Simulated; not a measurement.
# LiF, PBE: a self-consistent calculation at fixed positions

Program: an electronic-structure code (development build), plane waves with its own PAW datasets. The cell is strained, with displaced atoms. It was generated, and needn't be a real material.

## Input

Lengths are in Å, energies in eV and positions fractional. Keys for the starting density, mixing and convergence are left out.

```yaml
crystal:
  lattice:
    - [-0.001798, 1.972512, 1.970669]
    - [1.971335, -0.002517, 1.971388]
    - [1.973927, 1.975823, -0.005109]
  atoms:
    - { symbol: Li, position: [0.982571, 0.043894, 0.980015] }
    - { symbol: F, position: [0.483684, 0.515169, 0.495077] }
kpoints:
  mp_grid: { grid: [8, 8, 8], shift: [0.5, 0.5, 0.0] }
magnetization:
  spin_polarized: false
scf:
  occupations: { method: fermi_dirac, width: 0.028 }
  lower_state_search: "off"
hamiltonian:
  pseudopotentials: { kind: paw }
  xc: pbe
basis:
  ecutwfc: 420
```

## Result

- Free energy: -1016.1354 eV per cell, -508.0677 eV per atom (its zero depends on the PAW datasets)
- Energy extrapolated to zero smearing: -1016.1354 eV per cell
- Valence electrons: 10
- k-points at the start of the run: 256
- Spin: not polarised

Electrons near each atom are the smooth valence density's integral over a sphere (radii in Å: Li 1.40, F 0.96). The spheres may overlap, only waves up to 11 Å⁻¹ are summed, and the values aren't ionic charges.

| Atom | Electrons |
|---|---|
| Li 1 | 3.95 |
| F 2 | 6.78 |

Long-wave Fourier components of the smooth valence density, as its integral over the cell times exp(-iG·r), in electrons:

| h k l | d, Å | Re | Im |
|---|---|---|---|
| 0 0 1 | 2.284 | -2.97 | 0.07 |
| 0 1 0 | 2.280 | -3.00 | -0.01 |
| 1 0 0 | 2.279 | -2.94 | -0.29 |
| 1 1 1 | 2.276 | -2.95 | -0.24 |
| 1 0 1 | 1.975 | 5.38 | 0.88 |
| 1 1 0 | 1.974 | 5.43 | -0.22 |
| 0 1 1 | 1.974 | 5.42 | -0.48 |
| 0 1 -1 | 1.398 | 3.36 | -0.74 |
| 1 0 -1 | 1.397 | 3.46 | 0.15 |
| 1 1 2 | 1.396 | 3.45 | 0.26 |
| 1 -1 0 | 1.396 | 3.33 | 0.88 |
| 2 1 1 | 1.394 | 3.42 | 0.40 |
| 1 2 1 | 1.394 | 3.39 | -0.49 |
| 1 0 2 | 1.192 | -0.71 | 0.07 |

This state isn't known to be the ground state.
